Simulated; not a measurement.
# SnVFe2, PBE: a self-consistent calculation at fixed positions

Program: an electronic-structure code (development build), plane waves with its own PAW datasets. The cell is strained, with displaced atoms. It was generated, and needn't be a real material.

## Input

Lengths are in Å, energies in eV and positions fractional. Keys for the starting density, mixing and convergence are left out.

```yaml
crystal:
  lattice:
    - [-0.016648, 2.94067, 2.925484]
    - [3.068863, -0.046048, 2.954883]
    - [3.017744, 2.918951, 0.005071]
  atoms:
    - { symbol: Sn, position: [0.896722, 0.016712, 0.074558] }
    - { symbol: V, position: [0.576129, 0.499946, 0.446235] }
    - { symbol: Fe, position: [0.222988, 0.234917, 0.272024] }
    - { symbol: Fe, position: [0.742978, 0.783813, 0.768766] }
kpoints:
  mp_grid: { grid: [5, 5, 5], shift: [0.5, 0.5, 0.0] }
magnetization:
  spin_polarized: false
scf:
  occupations: { method: fermi_dirac }
  lower_state_search: "off"
hamiltonian:
  pseudopotentials: { kind: paw }
  xc: pbe
basis:
  ecutwfc: 420
```

## Result

- Free energy: -17895.9526 eV per cell, -4473.9881 eV per atom (its zero depends on the PAW datasets)
- Energy extrapolated to zero smearing: -17895.8729 eV per cell
- Valence electrons: 59
- k-points at the start of the run: 63
- Spin: not polarised

Electrons near each atom are the smooth valence density's integral over a sphere (radii in Å: Sn 1.40, V 1.40, Fe 1.40). The spheres may overlap, only waves up to 11 Å⁻¹ are summed, and the values aren't ionic charges.

| Atom | Electrons |
|---|---|
| Sn 1 | 12.93 |
| V 2 | 12.65 |
| Fe 3 | 16.20 |
| Fe 4 | 16.19 |

Long-wave Fourier components of the smooth valence density, as the integral over the cell of the density times exp(-iG·r), in electrons:

| h k l | d, Å | Re | Im |
|---|---|---|---|
| 0 1 0 | 3.489 | 3.75 | -1.19 |
| 1 0 0 | 3.443 | 0.68 | 9.93 |
| 1 1 1 | 3.418 | -5.07 | 2.38 |
| 0 0 1 | 3.411 | -0.77 | -7.11 |
| 0 1 1 | 3.051 | -7.67 | 2.62 |
| 1 0 1 | 2.952 | -6.66 | 0.77 |
| 1 1 0 | 2.937 | -8.04 | -0.73 |
| 1 -1 0 | 2.146 | 27.2 | 4.03 |
| 1 2 1 | 2.128 | 28.1 | -3.32 |
| 1 0 -1 | 2.104 | 23.5 | 4.71 |
| 1 1 2 | 2.098 | 27.8 | -4.49 |
| 0 1 -1 | 2.091 | 28.0 | 1.19 |
| 2 1 1 | 2.074 | 25.6 | 0.61 |
| 0 2 1 | 1.847 | -5.57 | -3.56 |

This state isn't known to be the ground state. Spin polarisation was switched off, and a magnetic state may lie much lower.
